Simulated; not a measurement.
# K2H8Al2, PBE: a self-consistent calculation at fixed positions

Program: an electronic-structure code (development build), plane waves with its own PAW datasets. The cell matches entry 1533793 of the Crystallography Open Database, at 1.033 times its volume per atom.

## Input

Lengths are in Å, energies in eV and positions fractional. Keys for the starting density, mixing and convergence are left out.

```yaml
crystal:
  lattice:
    - [0.0, 5.501722, 0.0]
    - [5.501722, 0.0, 0.0]
    - [2.750861, 2.750861, -6.399973]
  atoms:
    - { symbol: K, position: [0.375, 0.125, 0.75] }
    - { symbol: K, position: [0.625, 0.875, 0.25] }
    - { symbol: H, position: [0.8952, 0.7999, 0.9182] }
    - { symbol: H, position: [0.2999, 0.1866, 0.4182] }
    - { symbol: H, position: [0.6866, 0.2819, 0.9182] }
    - { symbol: H, position: [0.7819, 0.3952, 0.4182] }
    - { symbol: H, position: [0.1048, 0.2001, 0.0818] }
    - { symbol: H, position: [0.7001, 0.8134, 0.5818] }
    - { symbol: H, position: [0.3134, 0.7181, 0.0818] }
    - { symbol: H, position: [0.2181, 0.6048, 0.5818] }
    - { symbol: Al, position: [0.875, 0.625, 0.75] }
    - { symbol: Al, position: [0.125, 0.375, 0.25] }
kpoints:
  mp_grid: { grid: [4, 4, 3], shift: [0.5, 0.5, 0.5] }
magnetization:
  spin_polarized: false
scf:
  occupations: { method: fermi_dirac }
  lower_state_search: "off"
hamiltonian:
  pseudopotentials: { kind: paw }
  xc: pbe
basis:
  ecutwfc: 420
```

## Result

- Free energy: -4277.9654 eV per cell, -356.4971 eV per atom (its zero depends on the PAW datasets)
- Energy extrapolated to zero smearing: -4277.9654 eV per cell
- Valence electrons: 32
- k-points at the start of the run: 24
- Spin: not polarised

Electrons near each atom are the smooth valence density's integral over a sphere (radii in Å: K 1.40, H 0.66, Al 1.40). The spheres may overlap, only waves up to 11 Å⁻¹ are summed, and the values aren't ionic charges.

| Atom | Electrons |
|---|---|
| K 1 | 7.84 |
| K 2 | 7.84 |
| H 3 | 0.62 |
| H 4 | 0.62 |
| H 5 | 0.62 |
| H 6 | 0.62 |
| H 7 | 0.62 |
| H 8 | 0.62 |
| H 9 | 0.62 |
| H 10 | 0.62 |
| Al 11 | 1.86 |
| Al 12 | 1.86 |

Long-wave Fourier components of the smooth valence density, as its integral over the cell times exp(-iG·r), in electrons:

| h k l | d, Å | Re | Im |
|---|---|---|---|
| 0 1 0 | 5.055 | 7.07 | 0.00 |
| 0 1 1 | 5.055 | 7.07 | 0.00 |
| 1 0 0 | 5.055 | -7.07 | 0.00 |
| 1 0 1 | 5.055 | 7.07 | 0.00 |
| 0 1 -1 | 3.372 | -4.98 | 0.00 |
| 1 0 -1 | 3.372 | -4.98 | 0.00 |
| 0 1 2 | 3.372 | -4.98 | 0.00 |
| 1 0 2 | 3.372 | 4.98 | 0.00 |
| 1 1 0 | 3.324 | -12.1 | 0.00 |
| 1 -1 1 | 3.324 | 12.1 | 0.00 |
| 1 -1 -1 | 3.324 | -12.1 | 0.00 |
| 1 1 2 | 3.324 | 12.1 | 0.00 |
| 0 0 2 | 3.200 | -8.68 | 0.00 |
| 0 2 1 | 2.751 | 7.80 | 0.00 |

This state isn't known to be the ground state.
